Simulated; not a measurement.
# Na10Li2As4, a composed functional: a self-consistent calculation at fixed positions

Program: an electronic-structure code (development build), plane waves with its own PAW datasets. The cell is a known structure type with other elements put in, at an estimated volume. It was generated, and needn't be a real material.

## Input

Lengths are in Å, energies in eV and positions fractional. Keys for the starting density, mixing and convergence are left out.

```yaml
crystal:
  lattice:
    - [4.684457, 0.0, 0.0]
    - [-2.342229, 4.05686, 0.0]
    - [0.0, 0.0, 16.353348]
  atoms:
    - { symbol: Na, position: [0.3333, 0.6667, 0.5498] }
    - { symbol: Na, position: [0.6666, 0.3333, 0.0498] }
    - { symbol: Na, position: [0.3333, 0.6667, 0.9502] }
    - { symbol: Na, position: [0.6667, 0.3334, 0.4502] }
    - { symbol: Na, position: [0.0, 0.0, 0.1457] }
    - { symbol: Na, position: [0.0, 0.0, 0.6457] }
    - { symbol: Na, position: [0.0, 0.0, 0.3543] }
    - { symbol: Na, position: [0.0, 0.0, 0.8543] }
    - { symbol: Na, position: [0.3333, 0.6667, 0.75] }
    - { symbol: Na, position: [0.6666, 0.3333, 0.25] }
    - { symbol: Li, position: [0.3333, 0.6667, 0.25] }
    - { symbol: Li, position: [0.6666, 0.3333, 0.75] }
    - { symbol: As, position: [0.3333, 0.6667, 0.3729] }
    - { symbol: As, position: [0.6666, 0.3333, 0.8729] }
    - { symbol: As, position: [0.3333, 0.6667, 0.1271] }
    - { symbol: As, position: [0.6667, 0.3334, 0.6271] }
kpoints:
  mp_grid: { grid: [5, 5, 2], shift: [0.0, 0.0, 0.5] }
magnetization:
  spin_polarized: false
scf:
  occupations: { method: fermi_dirac, width: 0.0386 }
  lower_state_search: "off"
hamiltonian:
  pseudopotentials: { kind: paw }
  xc: { exchange: rpbe, correlation: vwn5 }
basis:
  ecutwfc: 420
```

## Result

- Free energy: -35024.6374 eV per cell, -2189.0398 eV per atom (its zero depends on the PAW datasets)
- Energy extrapolated to zero smearing: -35024.6374 eV per cell
- Valence electrons: 156
- k-points at the start of the run: 25
- Spin: not polarised

Electrons near each atom are the smooth valence density's integral over a sphere (radii in Å: Na 1.40, Li 1.40, As 1.40). The spheres may overlap, only waves up to 11 Å⁻¹ are summed, and the values aren't ionic charges.

| Atom | Electrons |
|---|---|
| Na 1 | 8.35 |
| Na 2 | 8.35 |
| Na 3 | 8.35 |
| Na 4 | 8.35 |
| Na 5 | 8.47 |
| Na 6 | 8.47 |
| Na 7 | 8.47 |
| Na 8 | 8.47 |
| Na 9 | 8.30 |
| Na 10 | 8.30 |
| Li 11 | 3.94 |
| Li 12 | 3.94 |
| As 13 | 14.32 |
| As 14 | 14.32 |
| As 15 | 14.32 |
| As 16 | 14.32 |

Long-wave Fourier components of the smooth valence density, as its integral over the cell times exp(-iG·r), in electrons:

| h k l | d, Å | Re | Im |
|---|---|---|---|
| 0 0 2 | 8.177 | -5.17 | 0.00 |
| 0 0 4 | 4.088 | -46.1 | 0.00 |
| 0 1 0 | 4.057 | -19.2 | 0.01 |
| 1 -1 0 | 4.057 | -19.3 | -0.02 |
| 1 0 0 | 4.057 | -19.2 | -0.01 |
| 0 1 1 | 3.938 | 13.0 | -0.01 |
| 0 1 -1 | 3.938 | -13.0 | 0.00 |
| 1 -1 1 | 3.938 | 13.0 | 0.00 |
| 1 -1 -1 | 3.938 | -13.0 | 0.00 |
| 1 0 1 | 3.938 | -13.0 | -0.01 |
| 1 0 -1 | 3.938 | 13.0 | 0.00 |
| 0 1 2 | 3.634 | -9.12 | 0.01 |
| 0 1 -2 | 3.634 | -9.12 | 0.00 |
| 1 -1 2 | 3.634 | -9.12 | 0.00 |

This state isn't known to be the ground state.
